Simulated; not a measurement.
# CuCrSe2, HSE06: a self-consistent calculation at fixed positions

Program: an electronic-structure code (development build), plane waves with its own PAW datasets. The cell is a known structure type with other elements put in, then strained and with its atoms displaced. It was generated, and needn't be a real material.

## Input

Lengths are in Å, energies in eV and positions fractional. Keys for the starting density, mixing and convergence are left out.

```yaml
crystal:
  lattice:
    - [1.778714, 3.037729, 0.025592]
    - [-1.819344, 3.061187, 0.007622]
    - [0.048082, -1.996116, 6.845693]
  atoms:
    - { symbol: Cu, position: [0.141217, 0.153998, 0.446716], spin: 1.0 }
    - { symbol: Cr, position: [0.986748, 0.011285, 0.002536], spin: -3.0 }
    - { symbol: Se, position: [0.260921, 0.267061, 0.786863], spin: 0.0 }
    - { symbol: Se, position: [0.730328, 0.727217, 0.176024], spin: 0.0 }
kpoints:
  mp_grid: { grid: [4, 4, 2], shift: [0, 0, 0] }
magnetization:
  spin_polarized: true
scf:
  occupations: { method: fermi_dirac }
hamiltonian:
  pseudopotentials: { kind: paw }
  xc: hse06
basis:
  ecutwfc: 420
```

## Result

The hybrid ran on the mesh above. Its free energy and density were then corrected to a 6×6×3 mesh, by adding the change that a PBE run showed between the two meshes.

- Free energy: -20943.7356 eV per cell, -5235.9339 eV per atom (its zero depends on the PAW datasets)
- Valence electrons: 65
- k-points at the start of the run: 20
- Spin: collinear
- Total spin moment of the cell: about -3.0 μB

Electrons near each atom are the smooth valence density's integral over a sphere (radii in Å: Cu 1.40, Cr 1.40, Se 1.40). The spheres may overlap, only waves up to 11 Å⁻¹ are summed, and the values aren't ionic charges. The spin moments are the program's own, from other spheres that don't overlap.

| Atom | Electrons | Spin moment, μB |
|---|---|---|
| Cu 1 | 18.29 | 0.00 |
| Cr 2 | 13.58 | -2.77 |
| Se 3 | 15.24 | 0.09 |
| Se 4 | 15.37 | 0.05 |

Long-wave Fourier components of the smooth valence density, as its integral over the cell times exp(-iG·r), in electrons:

| h k l | d, Å | Re | Im |
|---|---|---|---|
| 0 0 1 | 6.856 | 5.80 | -4.85 |
| 0 0 2 | 3.428 | 4.56 | 5.05 |
| 0 1 0 | 3.080 | 15.1 | -12.9 |
| 1 0 0 | 3.053 | 16.6 | -10.7 |
| 1 1 -1 | 3.011 | 15.1 | 12.4 |
| 0 1 -1 | 2.986 | -15.7 | 15.6 |
| 1 0 -1 | 2.940 | -16.5 | 16.4 |
| 1 1 0 | 2.932 | -15.8 | -14.7 |
| 0 1 1 | 2.662 | 15.1 | 9.81 |
| 1 0 1 | 2.659 | 14.7 | 10.4 |
| 1 1 -2 | 2.610 | 14.5 | -10.8 |
| 0 1 -2 | 2.488 | -2.79 | -11.4 |
| 1 1 1 | 2.462 | -2.62 | 11.6 |
| 1 0 -2 | 2.449 | -2.22 | -10.1 |

This state isn't known to be the ground state.
